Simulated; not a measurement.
# O10Sr2CsTa3, a composed functional: a self-consistent calculation at fixed positions

Program: an electronic-structure code (development build), plane waves with its own PAW datasets. The cell is strained, with displaced atoms. It was generated, and needn't be a real material.

## Input

Lengths are in Å, energies in eV and positions fractional. Keys for the starting density, mixing and convergence are left out.

```yaml
crystal:
  lattice:
    - [3.75589286, 0.08729593, 0.0519954]
    - [0.08729593, 3.90060278, -0.06062229]
    - [0.20718013, -0.24155471, 15.45706095]
  atoms:
    - { symbol: O, position: [0.01647511, 0.51613941, 0.25189873] }
    - { symbol: O, position: [0.51520456, 0.01306935, 0.25944616] }
    - { symbol: O, position: [0.0036476, 0.52138989, 0.73478128] }
    - { symbol: O, position: [0.51681625, 0.04109244, 0.74491101] }
    - { symbol: Sr, position: [0.5269507, 0.50921385, 0.14824216] }
    - { symbol: Sr, position: [0.49538122, 0.49381236, 0.8613934] }
    - { symbol: O, position: [0.97053934, 0.99579226, 0.39313697] }
    - { symbol: O, position: [0.97793045, 0.01830533, 0.60443099] }
    - { symbol: Cs, position: [0.48623664, 0.47997934, 0.49845473] }
    - { symbol: Ta, position: [0.99572417, 0.98373715, 0.2947803] }
    - { symbol: Ta, position: [0.00760349, 0.98110189, 0.72309903] }
    - { symbol: O, position: [0.00013508, 0.0283077, 0.12139561] }
    - { symbol: O, position: [0.98594154, 0.00646614, 0.87171189] }
    - { symbol: O, position: [0.00273611, 0.49259457, 0.00421181] }
    - { symbol: O, position: [0.50441877, 0.02452162, 0.99515581] }
    - { symbol: Ta, position: [0.04436207, 0.00740183, 0.00714045] }
kpoints:
  mp_grid: { grid: [5, 5, 2], shift: [0.0, 0.0, 0.5] }
magnetization:
  spin_polarized: false
scf:
  occupations: { method: fermi_dirac }
  lower_state_search: "off"
hamiltonian:
  pseudopotentials: { kind: paw }
  xc:
    exchange: { pbe: { weight: 1.0, kappa: 0.998, mu: 0.2709 } }
    correlation: pbesol
basis:
  ecutwfc: 420
```

## Result

- Free energy: -48732.0985 eV per cell, -3045.7562 eV per atom (its zero depends on the PAW datasets)
- Energy extrapolated to zero smearing: -48732.0984 eV per cell
- Valence electrons: 128
- k-points at the start of the run: 25
- Spin: not polarised

Electrons near each atom are the smooth valence density's integral over a sphere (radii in Å: O 0.95, Sr 1.40, Cs 1.40, Ta 1.40). The spheres may overlap, only waves up to 11 Å⁻¹ are summed, and the values aren't ionic charges.

| Atom | Electrons |
|---|---|
| O 1 | 5.82 |
| O 2 | 5.87 |
| O 3 | 5.89 |
| O 4 | 5.91 |
| Sr 5 | 8.13 |
| Sr 6 | 8.10 |
| O 7 | 6.19 |
| O 8 | 5.71 |
| Cs 9 | 6.71 |
| Ta 10 | 13.29 |
| Ta 11 | 12.38 |
| O 12 | 5.89 |
| O 13 | 5.75 |
| O 14 | 5.88 |
| O 15 | 5.99 |
| Ta 16 | 12.92 |

Long-wave Fourier components of the smooth valence density, as the integral over the cell of the density times exp(-iG·r), in electrons:

| h k l | d, Å | Re | Im |
|---|---|---|---|
| 0 0 1 | 15.447 | 20.1 | -0.47 |
| 0 0 2 | 7.723 | -14.2 | 0.96 |
| 0 0 3 | 5.149 | 13.6 | -2.28 |
| 0 1 0 | 3.896 | 28.5 | -2.17 |
| 0 0 4 | 3.862 | 22.6 | -2.27 |
| 0 1 -1 | 3.807 | -0.30 | -2.09 |
| 1 0 0 | 3.752 | 28.1 | 0.62 |
| 0 1 1 | 3.749 | 1.64 | -1.18 |
| 1 0 1 | 3.670 | 1.12 | -2.42 |
| 1 0 -1 | 3.622 | -0.35 | -2.16 |
| 0 1 -2 | 3.524 | -4.01 | -5.47 |
| 0 1 2 | 3.434 | -5.57 | -0.65 |
| 1 0 2 | 3.413 | -5.05 | -3.59 |
| 1 0 -2 | 3.338 | -4.75 | -1.19 |

This state isn't known to be the ground state.
